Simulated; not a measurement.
# O3PbTi, r2SCAN: a self-consistent calculation at fixed positions

Program: an electronic-structure code (development build), plane waves with its own PAW datasets. The cell is strained, with displaced atoms. It was generated, and needn't be a real material.

## Input

Lengths are in Å, energies in eV and positions fractional. Keys for the starting density, mixing and convergence are left out.

```yaml
crystal:
  lattice:
    - [3.89098798, -0.00414482, 0.02127436]
    - [-0.00414482, 3.91327468, -0.0278071]
    - [0.02253266, -0.02945178, 4.11360987]
  atoms:
    - { symbol: O, position: [0.50393206, 0.00980773, 0.60590981] }
    - { symbol: O, position: [0.00375083, 0.49218897, 0.61130397] }
    - { symbol: O, position: [0.49529318, 0.50986298, 0.13998234] }
    - { symbol: Pb, position: [0.00592993, 0.99613015, 0.00768168] }
    - { symbol: Ti, position: [0.49187715, 0.50075427, 0.53142986] }
kpoints:
  mp_grid: { grid: [5, 5, 5], shift: [0.5, 0.0, 0.0] }
magnetization:
  spin_polarized: true
scf:
  occupations: { method: fermi_dirac }
hamiltonian:
  pseudopotentials: { kind: paw }
  xc: r2scan
basis:
  ecutwfc: 500
```

## Result

- Free energy: -16135.4691 eV per cell, -3227.0938 eV per atom (its zero depends on the PAW datasets)
- Energy extrapolated to zero smearing: -16135.4691 eV per cell
- Valence electrons: 44
- k-points at the start of the run: 63
- Spin: collinear, with every site's spin moment under 0.01 μB

Electrons near each atom are the smooth valence density's integral over a sphere (radii in Å: O 0.95, Pb 1.40, Ti 1.40). The spheres may overlap, only waves up to 11 Å⁻¹ are summed, and the values aren't ionic charges.

| Atom | Electrons |
|---|---|
| O 1 | 5.75 |
| O 2 | 5.75 |
| O 3 | 5.86 |
| Pb 4 | 11.81 |
| Ti 5 | 12.64 |

Long-wave Fourier components of the smooth valence density, as the integral over the cell of the density times exp(-iG·r), in electrons:

| h k l | d, Å | Re | Im |
|---|---|---|---|
| 0 0 1 | 4.113 | -3.86 | 3.78 |
| 0 1 0 | 3.913 | -4.34 | 0.00 |
| 1 0 0 | 3.891 | -4.34 | -0.93 |
| 0 1 -1 | 2.855 | 10.5 | -0.86 |
| 1 0 1 | 2.842 | 11.1 | 1.78 |
| 0 1 1 | 2.815 | 11.4 | 2.21 |
| 1 0 -1 | 2.811 | 11.0 | -1.76 |
| 1 -1 0 | 2.762 | 9.21 | 0.51 |
| 1 1 0 | 2.756 | 9.22 | 0.36 |
| 1 -1 1 | 2.312 | 7.93 | -7.16 |
| 1 1 -1 | 2.292 | 8.04 | 5.99 |
| 1 1 1 | 2.287 | 7.44 | -7.13 |
| 1 -1 -1 | 2.274 | 7.55 | 5.98 |
| 0 0 2 | 2.057 | 9.69 | -11.7 |

This state isn't known to be the ground state.
